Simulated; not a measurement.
# Mg2Mn2Ge2, a composed functional: a self-consistent calculation at fixed positions

Program: an electronic-structure code (development build), plane waves with its own PAW datasets. The cell matches entry 1539696 of the Crystallography Open Database, at 1.026 times its volume per atom.

## Input

Lengths are in Å, energies in eV and positions fractional. Keys for the starting density, mixing and convergence are left out.

```yaml
crystal:
  lattice:
    - [3.99759992, 0.0, 0.0]
    - [0.0, 3.99759992, 0.0]
    - [0.0, 0.0, 6.60718634]
  atoms:
    - { symbol: Mg, position: [0.0, 0.5, 0.165] }
    - { symbol: Mg, position: [0.5, 0.0, 0.835] }
    - { symbol: Mn, position: [0.0, 0.0, 0.0], spin: 4.5 }
    - { symbol: Mn, position: [0.5, 0.5, 0.0], spin: -4.5 }
    - { symbol: Ge, position: [0.0, 0.5, 0.742] }
    - { symbol: Ge, position: [0.5, 0.0, 0.258] }
kpoints:
  mp_grid: { grid: [3, 3, 2], shift: [0, 0, 0] }
magnetization:
  spin_polarized: true
scf:
  occupations: { method: fermi_dirac }
hamiltonian:
  pseudopotentials: { kind: paw }
  xc: { preset: r2scan0, exx: 0.12 }
basis:
  ecutwfc: 500
```

## Result

The hybrid ran on the mesh above. Its free energy and density were then corrected to a 5×5×3 mesh, by adding the change that an r2SCAN run showed between the two meshes.

- Free energy: -20259.3560 eV per cell, -3376.5593 eV per atom (its zero depends on the PAW datasets)
- Valence electrons: 78
- k-points at the start of the run: 6
- Spin: collinear
- Total spin moment of the cell: about 0.0 μB

Electrons near each atom are the smooth valence density's integral over a sphere (radii in Å: Mg 1.40, Mn 1.40, Ge 1.40). The spheres may overlap, only waves up to 11 Å⁻¹ are summed, and the values aren't ionic charges. The spin moments are the program's own, from other spheres that don't overlap.

| Atom | Electrons | Spin moment, μB |
|---|---|---|
| Mg 1 | 9.68 | 0.00 |
| Mg 2 | 9.68 | 0.00 |
| Mn 3 | 14.98 | 3.17 |
| Mn 4 | 14.98 | -3.17 |
| Ge 5 | 13.03 | 0.00 |
| Ge 6 | 13.03 | 0.00 |

Long-wave Fourier components of the smooth valence density, as its integral over the cell times exp(-iG·r), in electrons:

| h k l | d, Å | Re | Im |
|---|---|---|---|
| 0 0 1 | 6.607 | 35.5 | 0.00 |
| 0 1 1 | 3.420 | 0.00 | -8.01 |
| 0 1 -1 | 3.420 | 0.00 | 8.01 |
| 1 0 1 | 3.420 | 0.00 | 8.01 |
| 1 0 -1 | 3.420 | 0.00 | -8.01 |
| 0 0 2 | 3.304 | -5.19 | 0.00 |
| 1 1 0 | 2.827 | -12.4 | 0.00 |
| 1 -1 0 | 2.827 | -12.4 | 0.00 |
| 1 1 1 | 2.599 | 12.9 | 0.00 |
| 1 1 -1 | 2.599 | 12.9 | 0.00 |
| 1 -1 1 | 2.599 | 12.9 | 0.00 |
| 1 -1 -1 | 2.599 | 12.9 | 0.00 |
| 0 1 2 | 2.547 | 0.00 | 13.3 |
| 0 1 -2 | 2.547 | 0.00 | -13.3 |

This state isn't known to be the ground state.
